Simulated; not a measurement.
# F2Sr2Se2N2, r2SCAN: a self-consistent calculation at fixed positions

Program: an electronic-structure code (development build), plane waves with its own PAW datasets. The cell is a known structure type with other elements put in, then strained and with its atoms displaced. It was generated, and needn't be a real material.

## Input

Lengths are in Å, energies in eV and positions fractional. Keys for the starting density, mixing and convergence are left out.

```yaml
crystal:
  lattice:
    - [4.080241, -0.00027, 0.001942]
    - [-0.00027, 4.083849, 0.003663]
    - [0.004227, 0.007971, 8.888163]
  atoms:
    - { symbol: F, position: [0.242278, 0.768702, 0.497215] }
    - { symbol: F, position: [0.793191, 0.240876, 0.503177] }
    - { symbol: Sr, position: [0.262896, 0.25038, 0.166131] }
    - { symbol: Sr, position: [0.754374, 0.762041, 0.843952] }
    - { symbol: Se, position: [0.236433, 0.252899, 0.67954] }
    - { symbol: Se, position: [0.763445, 0.771269, 0.327166] }
    - { symbol: "N", position: [0.265253, 0.761556, 0.001093] }
    - { symbol: "N", position: [0.768891, 0.219821, 0.993334] }
kpoints:
  mp_grid: { grid: [5, 5, 2], shift: [0.5, 0.5, 0.0] }
magnetization:
  spin_polarized: false
scf:
  occupations: { method: fermi_dirac, width: 0.0304 }
  lower_state_search: "off"
hamiltonian:
  pseudopotentials: { kind: paw }
  xc: r2scan
basis:
  ecutwfc: 500
```

## Result

- Free energy: -20449.3325 eV per cell, -2556.1666 eV per atom (its zero depends on the PAW datasets)
- Energy extrapolated to zero smearing: -20449.3190 eV per cell
- Valence electrons: 76
- k-points at the start of the run: 26
- Spin: not polarised

Electrons near each atom are the smooth valence density's integral over a sphere (radii in Å: F 0.96, Sr 1.40, Se 1.40, N 1.02). The spheres may overlap, only waves up to 11 Å⁻¹ are summed, and the values aren't ionic charges.

| Atom | Electrons |
|---|---|
| F 1 | 6.57 |
| F 2 | 6.56 |
| Sr 3 | 8.15 |
| Sr 4 | 8.24 |
| Se 5 | 14.57 |
| Se 6 | 14.59 |
| N 7 | 4.46 |
| N 8 | 4.46 |

Long-wave Fourier components of the smooth valence density, as its integral over the cell times exp(-iG·r), in electrons:

| h k l | d, Å | Re | Im |
|---|---|---|---|
| 0 0 1 | 8.888 | -8.12 | 0.18 |
| 0 0 2 | 4.444 | -0.52 | 1.32 |
| 0 1 0 | 4.084 | 4.08 | -0.06 |
| 1 0 0 | 4.080 | 3.87 | -0.19 |
| 0 1 1 | 3.713 | 11.8 | -1.25 |
| 1 0 1 | 3.709 | 8.65 | 0.70 |
| 0 1 -1 | 3.708 | -12.6 | 1.23 |
| 1 0 -1 | 3.707 | -14.3 | -0.54 |
| 0 1 2 | 3.010 | -24.6 | 3.07 |
| 1 0 2 | 3.007 | -24.8 | 1.51 |
| 0 1 -2 | 3.004 | 26.5 | -0.39 |
| 1 0 -2 | 3.004 | 26.2 | 0.51 |
| 0 0 3 | 2.963 | 7.72 | -0.08 |
| 1 -1 0 | 2.887 | 12.9 | 3.37 |

This state isn't known to be the ground state.
